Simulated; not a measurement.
# Sr2CrO4, r2SCAN +U: a self-consistent calculation at fixed positions

Program: an electronic-structure code (development build), plane waves with its own PAW datasets. The cell is a known structure type with other elements put in, at an estimated volume. It was generated, and needn't be a real material.

## Input

Lengths are in Å, energies in eV and positions fractional. Keys for the starting density, mixing and convergence are left out.

```yaml
crystal:
  lattice:
    - [0.0, 3.81042217, 0.0]
    - [3.81042217, 0.0, 0.0]
    - [1.90521109, 1.90521109, -6.26328905]
  atoms:
    - { symbol: Sr, position: [0.3525, 0.3525, 0.295] }
    - { symbol: Sr, position: [0.6475, 0.6475, 0.705] }
    - { symbol: Cr, position: [0.0, 0.0, 0.0] }
    - { symbol: O, position: [0.5, 0.0, 0.0] }
    - { symbol: O, position: [0.0, 0.5, 0.0] }
    - { symbol: O, position: [0.1624, 0.1624, 0.6752] }
    - { symbol: O, position: [0.8376, 0.8376, 0.3248] }
kpoints:
  mp_grid: { grid: [5, 5, 3], shift: [0.5, 0.5, 0.5] }
magnetization:
  spin_polarized: true
scf:
  occupations: { method: fermi_dirac }
hamiltonian:
  pseudopotentials: { kind: paw }
  xc: r2scan
  hubbard:
    projectors: all-electron-ortho-atomic
    sites: [{ species: Cr, l: d, u_eff: 1.28 }]
basis:
  ecutwfc: 500
```

## Result

- Free energy: -12775.3192 eV per cell, -1825.0456 eV per atom (its zero depends on the PAW datasets)
- Energy extrapolated to zero smearing: -12775.2750 eV per cell
- Valence electrons: 58
- k-points at the start of the run: 24
- Spin: collinear
- Total spin moment of the cell: about 2.0 μB

Electrons near each atom are the smooth valence density's integral over a sphere (radii in Å: Sr 1.40, Cr 1.40, O 0.95). The spheres may overlap, only waves up to 11 Å⁻¹ are summed, and the values aren't ionic charges. The spin moments are the program's own, from other spheres that don't overlap.

| Atom | Electrons | Spin moment, μB |
|---|---|---|
| Sr 1 | 8.13 | 0.00 |
| Sr 2 | 8.13 | 0.00 |
| Cr 3 | 14.39 | 1.83 |
| O 4 | 5.78 | -0.09 |
| O 5 | 5.78 | -0.09 |
| O 6 | 5.68 | -0.01 |
| O 7 | 5.68 | -0.01 |

Eigenvalues of the Hubbard occupation matrices (spin up; spin down):

- Cr 3 3d: 0.37 0.40 0.73 0.87 0.87; 0.15 0.15 0.16 0.30 0.32

Long-wave Fourier components of the smooth valence density, as its integral over the cell times exp(-iG·r), in electrons:

| h k l | d, Å | Re | Im |
|---|---|---|---|
| 0 0 1 | 6.263 | 14.1 | 0.00 |
| 0 1 0 | 3.646 | 8.68 | 0.00 |
| 0 1 1 | 3.646 | 8.68 | 0.00 |
| 1 0 0 | 3.646 | 8.68 | 0.00 |
| 1 0 1 | 3.646 | 8.68 | 0.00 |
| 0 0 2 | 3.132 | 4.79 | 0.00 |
| 0 1 2 | 2.815 | 8.09 | 0.00 |
| 0 1 -1 | 2.815 | 8.09 | 0.00 |
| 1 0 2 | 2.815 | 8.09 | 0.00 |
| 1 0 -1 | 2.815 | 8.09 | 0.00 |
| 1 1 1 | 2.694 | 16.8 | 0.00 |
| 1 -1 0 | 2.694 | 16.8 | 0.00 |
| 1 1 0 | 2.475 | -5.40 | 0.00 |
| 1 1 2 | 2.475 | -5.40 | 0.00 |

This state isn't known to be the ground state.
